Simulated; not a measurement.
# PdF6Dy2ZrInAu2, PBE: a self-consistent calculation at fixed positions

Program: an electronic-structure code (development build), plane waves with its own PAW datasets. The cell is a stack of two films. It was generated, and needn't be a real material.

## Input

Lengths are in Å, energies in eV and positions fractional. Keys for the starting density, mixing and convergence are left out.

```yaml
crystal:
  lattice:
    - [5.340797, 0.0181, -0.020768]
    - [2.654724, -4.460115, -0.076691]
    - [-0.036665, 0.135172, 8.927714]
  atoms:
    - { symbol: Pd, position: [0.778869, 0.60005, 0.288973] }
    - { symbol: F, position: [0.945387, 0.71296, 0.153541] }
    - { symbol: F, position: [0.044325, 0.458055, 0.408132] }
    - { symbol: F, position: [0.619389, 0.453567, 0.432098] }
    - { symbol: F, position: [0.509131, 0.729192, 0.166753] }
    - { symbol: F, position: [0.65989, 0.887381, 0.415599] }
    - { symbol: F, position: [0.930271, 0.307266, 0.154078] }
    - { symbol: Dy, position: [0.101898, 0.917082, 0.423019] }
    - { symbol: Dy, position: [0.452353, 0.29969, 0.149579] }
    - { symbol: Zr, position: [0.895654, 0.016899, 0.739556] }
    - { symbol: In, position: [0.600396, 0.709734, 0.8983] }
    - { symbol: Au, position: [0.627515, 0.648541, 0.660499] }
    - { symbol: Au, position: [0.264693, 0.359426, 0.831795] }
kpoints:
  mp_grid: { grid: [4, 4, 2], shift: [0.0, 0.5, 0.0] }
magnetization:
  spin_polarized: false
scf:
  occupations: { method: fermi_dirac }
  lower_state_search: "off"
hamiltonian:
  pseudopotentials: { kind: paw }
  xc: pbe
basis:
  ecutwfc: 420
```

## Result

- Free energy: -69097.0274 eV per cell, -5315.1560 eV per atom (its zero depends on the PAW datasets)
- Energy extrapolated to zero smearing: -69096.1817 eV per cell
- Valence electrons: 163
- k-points at the start of the run: 16
- Spin: not polarised

Electrons near each atom are the smooth valence density's integral over a sphere (radii in Å: Pd 1.40, F 0.96, Dy 1.40, Zr 1.40, In 1.40, Au 1.40). The spheres may overlap, only waves up to 11 Å⁻¹ are summed, and the values aren't ionic charges.

| Atom | Electrons |
|---|---|
| Pd 1 | 21.46 |
| F 2 | 6.85 |
| F 3 | 7.02 |
| F 4 | 6.78 |
| F 5 | 6.99 |
| F 6 | 6.93 |
| F 7 | 6.86 |
| Dy 8 | 17.95 |
| Dy 9 | 17.90 |
| Zr 10 | 9.87 |
| In 11 | 11.99 |
| Au 12 | 18.23 |
| Au 13 | 17.77 |

Long-wave Fourier components of the smooth valence density, as its integral over the cell times exp(-iG·r), in electrons:

| h k l | d, Å | Re | Im |
|---|---|---|---|
| 0 0 1 | 8.925 | -7.96 | -18.2 |
| 1 0 0 | 4.598 | -9.71 | 19.9 |
| 1 1 0 | 4.570 | -13.4 | -13.1 |
| 0 1 0 | 4.468 | -27.3 | 17.4 |
| 0 0 2 | 4.462 | -26.0 | 11.1 |
| 1 1 -1 | 4.105 | -14.4 | 13.4 |
| 1 0 1 | 4.102 | -7.75 | -18.6 |
| 1 0 -1 | 4.074 | -25.0 | -2.22 |
| 0 1 -1 | 4.044 | -11.0 | -25.2 |
| 1 1 1 | 4.031 | -13.7 | 17.4 |
| 0 1 1 | 3.948 | -9.11 | -12.1 |
| 1 1 -2 | 3.229 | 12.0 | 6.87 |
| 1 0 2 | 3.216 | 13.1 | 4.69 |
| 0 1 -2 | 3.206 | 21.7 | -2.26 |

This state isn't known to be the ground state.
